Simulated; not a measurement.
# BiF3, a composed functional: a self-consistent calculation at fixed positions

Program: an electronic-structure code (development build), plane waves with its own PAW datasets. The cell matches entry 7202532 of the Crystallography Open Database, at 1.024 times its volume per atom.

## Input

Lengths are in Å, energies in eV and positions fractional. Keys for the starting density, mixing and convergence are left out.

```yaml
crystal:
  lattice:
    - [0.0, 2.91507156, 2.91507156]
    - [2.91507156, 0.0, 2.91507156]
    - [2.91507156, 2.91507156, 0.0]
  atoms:
    - { symbol: Bi, position: [0.0, 0.0, 0.0] }
    - { symbol: F, position: [0.5, 0.5, 0.5] }
    - { symbol: F, position: [0.25, 0.25, 0.25] }
    - { symbol: F, position: [0.75, 0.75, 0.75] }
kpoints:
  mp_grid: { grid: [5, 5, 5], shift: [0.0, 0.0, 0.0] }
magnetization:
  spin_polarized: false
scf:
  occupations: { method: fermi_dirac }
  lower_state_search: "off"
hamiltonian:
  pseudopotentials: { kind: paw }
  xc: { exchange: { rpbe: 0.37, slater: 0.63 }, correlation: pbe }
basis:
  ecutwfc: 420
```

## Result

- Free energy: -14527.2532 eV per cell, -3631.8133 eV per atom (its zero depends on the PAW datasets)
- Energy extrapolated to zero smearing: -14527.2532 eV per cell
- Valence electrons: 36
- k-points at the start of the run: 10
- Spin: not polarised

Electrons near each atom are the smooth valence density's integral over a sphere (radii in Å: Bi 1.40, F 0.96). The spheres may overlap, only waves up to 11 Å⁻¹ are summed, and the values aren't ionic charges.

| Atom | Electrons |
|---|---|
| Bi 1 | 12.28 |
| F 2 | 6.62 |
| F 3 | 6.64 |
| F 4 | 6.64 |

Long-wave Fourier components of the smooth valence density, as its integral over the cell times exp(-iG·r), in electrons:

| h k l | d, Å | Re | Im |
|---|---|---|---|
| 0 0 1 | 3.366 | 2.80 | 0.00 |
| 0 1 0 | 3.366 | 2.80 | 0.00 |
| 1 0 0 | 3.366 | 2.80 | 0.00 |
| 1 1 1 | 3.366 | 2.80 | 0.00 |
| 0 1 1 | 2.915 | 2.23 | 0.00 |
| 1 0 1 | 2.915 | 2.23 | 0.00 |
| 1 1 0 | 2.915 | 2.23 | 0.00 |
| 1 2 1 | 2.061 | 17.0 | 0.00 |
| 2 1 1 | 2.061 | 17.0 | 0.00 |
| 0 1 -1 | 2.061 | 17.0 | 0.00 |
| 1 0 -1 | 2.061 | 17.0 | 0.00 |
| 1 1 2 | 2.061 | 17.0 | 0.00 |
| 1 -1 0 | 2.061 | 17.0 | 0.00 |
| 0 1 2 | 1.758 | 0.11 | 0.00 |

This state isn't known to be the ground state.
